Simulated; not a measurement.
# Cl2B2N2H10, PBE: a self-consistent calculation at fixed positions

Program: an electronic-structure code (development build), plane waves with its own PAW datasets. The cell comes from a database entry, at a slightly scaled volume.

## Input

Lengths are in Å, energies in eV and positions fractional. Keys for the starting density, mixing and convergence are left out.

```yaml
crystal:
  lattice:
    - [3.372401, 2.980043, 0.0]
    - [3.372401, -2.980043, 0.0]
    - [0.0, 0.0, -8.343214]
  atoms:
    - { symbol: Cl, position: [0.65433, 0.34567, 0.15496] }
    - { symbol: Cl, position: [0.34567, 0.65433, 0.65496] }
    - { symbol: B, position: [0.8555, 0.1445, 0.9748] }
    - { symbol: B, position: [0.1445, 0.8555, 0.4748] }
    - { symbol: "N", position: [0.1028, 0.8972, 0.0465] }
    - { symbol: "N", position: [0.8972, 0.1028, 0.5465] }
    - { symbol: H, position: [0.97, 0.316, 0.908] }
    - { symbol: H, position: [0.03, 0.684, 0.408] }
    - { symbol: H, position: [0.684, 0.03, 0.908] }
    - { symbol: H, position: [0.316, 0.97, 0.408] }
    - { symbol: H, position: [0.212899, 0.787101, 0.951919] }
    - { symbol: H, position: [0.787101, 0.212899, 0.451919] }
    - { symbol: H, position: [0.011496, 0.7436, 0.116048] }
    - { symbol: H, position: [0.988504, 0.2564, 0.616048] }
    - { symbol: H, position: [0.2564, 0.988504, 0.116048] }
    - { symbol: H, position: [0.7436, 0.011496, 0.616048] }
kpoints:
  mp_grid: { grid: [4, 4, 2], shift: [0.0, 0.0, 0.5] }
magnetization:
  spin_polarized: false
scf:
  occupations: { method: fermi_dirac }
  lower_state_search: "off"
hamiltonian:
  pseudopotentials: { kind: paw }
  xc: pbe
basis:
  ecutwfc: 420
```

## Result

- Free energy: -3404.7453 eV per cell, -212.7966 eV per atom (its zero depends on the PAW datasets)
- Energy extrapolated to zero smearing: -3404.7453 eV per cell
- Valence electrons: 40
- k-points at the start of the run: 7
- Spin: not polarised

Electrons near each atom are the smooth valence density's integral over a sphere (radii in Å: Cl 1.28, B 1.15, N 1.02, H 0.66). The spheres may overlap, only waves up to 11 Å⁻¹ are summed, and the values aren't ionic charges.

| Atom | Electrons |
|---|---|
| Cl 1 | 6.30 |
| Cl 2 | 6.30 |
| B 3 | 3.76 |
| B 4 | 3.76 |
| N 5 | 5.58 |
| N 6 | 5.58 |
| H 7 | 0.86 |
| H 8 | 0.86 |
| H 9 | 0.86 |
| H 10 | 0.86 |
| H 11 | 0.93 |
| H 12 | 0.93 |
| H 13 | 0.93 |
| H 14 | 0.93 |
| H 15 | 0.93 |
| H 16 | 0.93 |

Long-wave Fourier components of the smooth valence density, as its integral over the cell times exp(-iG·r), in electrons:

| h k l | d, Å | Re | Im |
|---|---|---|---|
| 0 1 0 | 4.466 | 6.12 | 0.00 |
| 1 0 0 | 4.466 | 6.12 | 0.00 |
| 0 0 2 | 4.172 | 9.77 | -11.2 |
| 0 1 1 | 3.938 | -2.93 | -1.95 |
| 0 1 -1 | 3.938 | 2.93 | -1.95 |
| 1 0 1 | 3.938 | 2.93 | 1.95 |
| 1 0 -1 | 3.938 | -2.93 | 1.95 |
| 1 1 0 | 3.372 | 19.3 | 0.00 |
| 0 1 2 | 3.049 | 8.38 | 1.25 |
| 0 1 -2 | 3.049 | 8.38 | -1.25 |
| 1 0 2 | 3.049 | 8.38 | 1.25 |
| 1 0 -2 | 3.049 | 8.38 | -1.25 |
| 1 -1 0 | 2.980 | -4.24 | 0.00 |
| 1 -1 1 | 2.806 | -9.61 | -6.98 |

This state isn't known to be the ground state.
